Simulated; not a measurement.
# Al4H3, PBEsol: a self-consistent calculation at fixed positions

Program: an electronic-structure code (development build), plane waves with its own PAW datasets. The cell is a slab in vacuum. It was generated, and needn't be a real material.

## Input

Lengths are in Å, energies in eV and positions fractional. Keys for the starting density, mixing and convergence are left out.

```yaml
crystal:
  lattice:
    - [8.280256, 0.0, 0.0]
    - [0.017743, 3.335379, 0.0]
    - [0.0, 0.0, 18.77299595]
  atoms:
    - { symbol: Al, position: [0.87991, 0.562744, 0.47205082] }
    - { symbol: H, position: [0.682943, 0.523385, 0.48722239] }
    - { symbol: Al, position: [0.633047, 0.110857, 0.45277802] }
    - { symbol: Al, position: [0.156809, 0.057814, 0.50071] }
    - { symbol: H, position: [0.349894, 0.132903, 0.48150685] }
    - { symbol: H, position: [0.078193, 0.617757, 0.54722198] }
    - { symbol: Al, position: [0.449585, 0.475205, 0.51724865] }
kpoints:
  mp_grid: { grid: [2, 5, 1], shift: [0.5, 0.5, 0.0] }
magnetization:
  spin_polarized: false
scf:
  occupations: { method: fermi_dirac }
  lower_state_search: "off"
hamiltonian:
  pseudopotentials: { kind: paw }
  xc: pbesol
efield:
  axis: 3
  dipole_correction: true
basis:
  ecutwfc: 420
```

## Result

- Free energy: -2138.3170 eV per cell, -305.4739 eV per atom (its zero depends on the PAW datasets)
- Energy extrapolated to zero smearing: -2138.2283 eV per cell
- Valence electrons: 15
- k-points at the start of the run: 5
- Spin: not polarised

Electrons near each atom are the smooth valence density's integral over a sphere (radii in Å: Al 1.40, H 0.66). The spheres may overlap, only waves up to 11 Å⁻¹ are summed, and the values aren't ionic charges.

| Atom | Electrons |
|---|---|
| Al 1 | 2.02 |
| H 2 | 0.76 |
| Al 3 | 2.32 |
| Al 4 | 2.03 |
| H 5 | 0.73 |
| H 6 | 0.61 |
| Al 7 | 2.25 |

Long-wave Fourier components of the smooth valence density, as its integral over the cell times exp(-iG·r), in electrons:

| h k l | d, Å | Re | Im |
|---|---|---|---|
| 0 0 1 | 18.773 | -14.2 | -0.93 |
| 0 0 2 | 9.386 | 12.1 | 1.56 |
| 1 0 0 | 8.280 | -0.95 | 0.34 |
| 1 0 1 | 7.576 | 1.89 | 0.01 |
| 1 0 -1 | 7.576 | -0.10 | -0.50 |
| 0 0 3 | 6.258 | -9.30 | -1.78 |
| 1 0 2 | 6.209 | -2.47 | -0.45 |
| 1 0 -2 | 6.209 | 0.93 | 0.47 |
| 1 0 3 | 4.992 | 2.62 | 0.84 |
| 1 0 -3 | 4.992 | -1.34 | -0.38 |
| 0 0 4 | 4.693 | 6.50 | 1.64 |
| 2 0 0 | 4.140 | 0.17 | -0.89 |
| 1 0 4 | 4.083 | -2.43 | -1.06 |
| 1 0 -4 | 4.083 | 1.28 | 0.32 |

This state isn't known to be the ground state.
